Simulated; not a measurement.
# P2Ni2Y, a composed functional: a self-consistent calculation at fixed positions

Program: an electronic-structure code (development build), plane waves with its own PAW datasets. The cell is a slab in vacuum. It was generated, and needn't be a real material.

## Input

Lengths are in Å, energies in eV and positions fractional. Keys for the starting density, mixing and convergence are left out.

```yaml
crystal:
  lattice:
    - [5.617429, 0.0, 0.0]
    - [-1.379896, -3.586763, 0.0]
    - [0.0, 0.0, 19.60370929]
  atoms:
    - { symbol: P, position: [0.494628, 0.793446, 0.56640859] }
    - { symbol: P, position: [0.797984, 0.4026, 0.43359141] }
    - { symbol: Ni, position: [0.589311, 0.787802, 0.45117643] }
    - { symbol: Ni, position: [0.698893, 0.364706, 0.55155965] }
    - { symbol: "Y", position: [0.147914, 0.100327, 0.50309098] }
kpoints:
  mp_grid: { grid: [4, 5, 1], shift: [0.5, 0.0, 0.0] }
magnetization:
  spin_polarized: false
scf:
  occupations: { method: fermi_dirac, width: 0.0389 }
  lower_state_search: "off"
hamiltonian:
  pseudopotentials: { kind: paw }
  xc: { exchange: { slater: 0.23, rpw86: 0.77 }, correlation: pbesol }
efield:
  axis: 3
  dipole_correction: true
  amplitude: 0.077
basis:
  ecutwfc: 420
```

## Result

- Free energy: -17056.0059 eV per cell, -3411.2012 eV per atom (its zero depends on the PAW datasets)
- Energy extrapolated to zero smearing: -17056.0005 eV per cell
- Valence electrons: 57
- k-points at the start of the run: 10
- Spin: not polarised

Electrons near each atom are the smooth valence density's integral over a sphere (radii in Å: P 1.39, Ni 1.38, Y 1.40). The spheres may overlap, only waves up to 11 Å⁻¹ are summed, and the values aren't ionic charges.

| Atom | Electrons |
|---|---|
| P 1 | 4.71 |
| P 2 | 4.57 |
| Ni 3 | 17.78 |
| Ni 4 | 17.82 |
| Y 5 | 8.79 |

Long-wave Fourier components of the smooth valence density, as its integral over the cell times exp(-iG·r), in electrons:

| h k l | d, Å | Re | Im |
|---|---|---|---|
| 0 0 1 | 19.604 | -53.6 | 0.49 |
| 0 0 2 | 9.802 | 44.3 | -0.86 |
| 0 0 3 | 6.535 | -31.2 | 1.02 |
| 1 0 0 | 5.243 | -16.6 | 21.0 |
| 1 0 1 | 5.065 | 14.7 | -18.6 |
| 1 0 -1 | 5.065 | 16.1 | -20.1 |
| 0 0 4 | 4.901 | 17.0 | -0.96 |
| 1 0 2 | 4.623 | -10.4 | 13.1 |
| 1 0 -2 | 4.623 | -13.5 | 16.5 |
| 1 0 3 | 4.089 | 4.63 | -5.46 |
| 1 0 -3 | 4.089 | 9.47 | -11.3 |
| 0 0 5 | 3.921 | -4.08 | 0.67 |
| 1 -1 0 | 3.629 | 0.41 | 0.31 |
| 0 1 0 | 3.587 | -2.64 | 0.56 |

This state isn't known to be the ground state.
